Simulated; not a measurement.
# NaBr6YCs2, LDA with spin-orbit coupling: a self-consistent calculation at fixed positions

Program: an electronic-structure code (development build), plane waves with its own PAW datasets. The cell is strained, with displaced atoms. It was generated, and needn't be a real material.

## Input

Lengths are in Å, energies in eV and positions fractional. Keys for the starting density, mixing and convergence are left out.

```yaml
crystal:
  lattice:
    - [0.057904, 5.830586, 5.665705]
    - [5.333934, 0.105791, 5.617817]
    - [5.319778, 5.768542, 0.119948]
  atoms:
    - { symbol: Na, position: [0.494452, 0.501851, 0.498184] }
    - { symbol: Br, position: [0.743951, 0.245753, 0.252356] }
    - { symbol: Br, position: [0.236378, 0.772945, 0.244009] }
    - { symbol: Br, position: [0.240276, 0.756541, 0.757618] }
    - { symbol: Br, position: [0.761125, 0.241888, 0.752422] }
    - { symbol: Br, position: [0.244979, 0.249139, 0.756738] }
    - { symbol: Br, position: [0.760422, 0.753455, 0.245684] }
    - { symbol: "Y", position: [0.003125, 0.98665, 0.007663] }
    - { symbol: Cs, position: [0.249439, 0.252546, 0.248174] }
    - { symbol: Cs, position: [0.74435, 0.741284, 0.75497] }
kpoints:
  mp_grid: { grid: [3, 3, 3], shift: [0.5, 0.0, 0.5] }
magnetization:
  noncollinear: true
  spin_orbit: true
scf:
  occupations: { method: fermi_dirac }
hamiltonian:
  pseudopotentials: { kind: paw_fr }
  xc: lda
basis:
  ecutwfc: 420
```

## Result

- Free energy: -32414.2237 eV per cell, -3241.4224 eV per atom (its zero depends on the PAW datasets)
- Energy extrapolated to zero smearing: -32414.2237 eV per cell
- Valence electrons: 80
- k-points at the start of the run: 14
- Spin: spinor wavefunctions, with every site's spin moment under 0.01 μB

Electrons near each atom are the smooth valence density's integral over a sphere (radii in Å: Na 1.40, Br 1.40, Y 1.40, Cs 1.40). The spheres may overlap, only waves up to 11 Å⁻¹ are summed, and the values aren't ionic charges.

| Atom | Electrons |
|---|---|
| Na 1 | 8.35 |
| Br 2 | 6.14 |
| Br 3 | 6.11 |
| Br 4 | 6.17 |
| Br 5 | 6.08 |
| Br 6 | 6.10 |
| Br 7 | 6.12 |
| Y 8 | 8.97 |
| Cs 9 | 6.65 |
| Cs 10 | 6.65 |

Long-wave Fourier components of the smooth valence density, as its integral over the cell times exp(-iG·r), in electrons:

| h k l | d, Å | Re | Im |
|---|---|---|---|
| 1 1 1 | 6.495 | 2.04 | -0.16 |
| 1 0 0 | 6.402 | 2.14 | -0.43 |
| 0 1 0 | 6.340 | 1.90 | 0.68 |
| 0 0 1 | 6.316 | 1.89 | -0.49 |
| 1 0 1 | 5.745 | 14.9 | -0.62 |
| 1 1 0 | 5.580 | 14.8 | 0.56 |
| 0 1 1 | 5.297 | 14.6 | 0.05 |
| 2 1 1 | 4.063 | 14.9 | 2.10 |
| 0 1 -1 | 3.945 | 14.6 | 1.71 |
| 1 1 2 | 3.909 | 14.5 | 0.27 |
| 1 -1 0 | 3.880 | 14.6 | -1.37 |
| 1 2 1 | 3.867 | 14.4 | 0.99 |
| 1 0 -1 | 3.817 | 14.4 | 0.00 |
| 2 1 2 | 3.468 | -1.32 | -0.89 |

This state isn't known to be the ground state.
